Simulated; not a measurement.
# DyFe2, a composed functional: a self-consistent calculation at fixed positions

Program: an electronic-structure code (development build), plane waves with its own PAW datasets. The cell is a known structure type with other elements put in, at an estimated volume. It was generated, and needn't be a real material.

## Input

Lengths are in Å, energies in eV and positions fractional. Keys for the starting density, mixing and convergence are left out.

```yaml
crystal:
  lattice:
    - [0.0, 2.842745, 2.842745]
    - [2.842745, 0.0, 2.842745]
    - [2.842745, 2.842745, 0.0]
  atoms:
    - { symbol: Dy, position: [0.0, 0.0, 0.0], spin: 5.0 }
    - { symbol: Fe, position: [0.25, 0.25, 0.25], spin: 4.0 }
    - { symbol: Fe, position: [0.75, 0.75, 0.75], spin: 4.0 }
kpoints:
  mp_grid: { grid: [6, 6, 6], shift: [0, 0, 0] }
magnetization:
  spin_polarized: true
scf:
  occupations: { method: methfessel_paxton, width: 0.0284 }
hamiltonian:
  pseudopotentials: { kind: paw }
  xc: { preset: r2scan0, exx: 0.181 }
basis:
  ecutwfc: 500
```

## Result

- Free energy: -19578.3395 eV per cell, -6526.1132 eV per atom (its zero depends on the PAW datasets)
- Energy extrapolated to zero smearing: -19578.3395 eV per cell
- Valence electrons: 52
- k-points at the start of the run: 16
- Spin: collinear
- Total spin moment of the cell: about 9.3 μB

Electrons near each atom are the smooth valence density's integral over a sphere (radii in Å: Dy 1.40, Fe 1.40). The spheres may overlap, only waves up to 11 Å⁻¹ are summed, and the values aren't ionic charges. The spin moments are the program's own, from other spheres that don't overlap.

| Atom | Electrons | Spin moment, μB |
|---|---|---|
| Dy 1 | 18.62 | 4.83 |
| Fe 2 | 15.95 | 2.39 |
| Fe 3 | 15.94 | 2.40 |

Long-wave Fourier components of the smooth valence density, as its integral over the cell times exp(-iG·r), in electrons:

| h k l | d, Å | Re | Im |
|---|---|---|---|
| 0 0 1 | 3.283 | 13.3 | 0.00 |
| 0 1 0 | 3.283 | 13.3 | 0.00 |
| 1 0 0 | 3.283 | 13.3 | 0.00 |
| 1 1 1 | 3.283 | 13.3 | 0.00 |
| 0 1 1 | 2.843 | -10.1 | 0.01 |
| 1 0 1 | 2.843 | -10.1 | 0.00 |
| 1 1 0 | 2.843 | -10.1 | 0.00 |
| 0 1 -1 | 2.010 | 25.5 | 0.00 |
| 1 0 -1 | 2.010 | 25.5 | 0.02 |
| 1 1 2 | 2.010 | 25.5 | -0.02 |
| 1 -1 0 | 2.010 | 25.5 | 0.02 |
| 1 2 1 | 2.010 | 25.5 | -0.02 |
| 2 1 1 | 2.010 | 25.5 | 0.00 |
| 1 1 -1 | 1.714 | 6.77 | 0.10 |

This state isn't known to be the ground state. A hybrid can settle in a wrong state on a partly filled d or f shell, so these values are doubtful.
